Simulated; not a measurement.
# CH4, CAM-B3LYP: a self-consistent calculation at fixed positions

Program: an electronic-structure code (development build), plane waves with its own PAW datasets. The system is an isolated atom, molecule or cluster in a periodic box.

## Input

Lengths are in Å, energies in eV and positions fractional. Keys for the starting density, mixing and convergence are left out.

```yaml
crystal:
  lattice:
    - [9.460582, 0.0, 0.0]
    - [0.0, 9.194127, 0.0]
    - [0.0, 0.0, 9.325356]
  atoms:
    - { symbol: C, position: [0.4897382, 0.47272727, 0.489750303] }
    - { symbol: H, position: [0.593936474, 0.437713575, 0.454229755] }
    - { symbol: H, position: [0.462541648, 0.423336259, 0.588048209] }
    - { symbol: H, position: [0.406063526, 0.417831636, 0.411951791] }
    - { symbol: H, position: [0.467306094, 0.582168364, 0.495129205] }
kpoints:
  mp_grid: { grid: [1, 1, 1], shift: [0, 0, 0] }
magnetization:
  spin_polarized: false
scf:
  occupations: { method: fermi_dirac }
hamiltonian:
  pseudopotentials: { kind: paw }
  xc: cam_b3lyp
basis:
  ecutwfc: 420
```

## Result

- Free energy: -316.5320 eV per cell, -63.3064 eV per atom (its zero depends on the PAW datasets)
- Valence electrons: 8
- k-points at the start of the run: 1
- Spin: not polarised

Electrons near each atom are the smooth valence density's integral over a sphere (radii in Å: C 1.06, H 0.66). The spheres may overlap, only waves up to 11 Å⁻¹ are summed, and the values aren't ionic charges.

| Atom | Electrons |
|---|---|
| C 1 | 4.60 |
| H 2 | 0.87 |
| H 3 | 0.92 |
| H 4 | 0.77 |
| H 5 | 0.95 |

Long-wave Fourier components of the smooth valence density, as its integral over the cell times exp(-iG·r), in electrons:

| h k l | d, Å | Re | Im |
|---|---|---|---|
| 1 0 0 | 9.461 | -7.25 | -0.66 |
| 0 0 1 | 9.325 | -7.27 | -0.55 |
| 0 1 0 | 9.194 | -7.13 | -1.44 |
| 1 0 1 | 6.641 | 6.57 | 0.96 |
| 1 0 -1 | 6.641 | 6.65 | 0.12 |
| 1 1 0 | 6.593 | 6.36 | 1.80 |
| 1 -1 0 | 6.593 | 6.59 | -0.70 |
| 0 1 1 | 6.547 | 6.36 | 1.72 |
| 0 1 -1 | 6.547 | 6.63 | 0.75 |
| 1 1 1 | 5.384 | -5.73 | -1.88 |
| 1 1 -1 | 5.384 | -5.96 | -1.18 |
| 1 -1 1 | 5.384 | -6.04 | 0.22 |
| 1 -1 -1 | 5.384 | -5.93 | 1.02 |
| 2 0 0 | 4.730 | 5.42 | 1.11 |

This state isn't known to be the ground state.
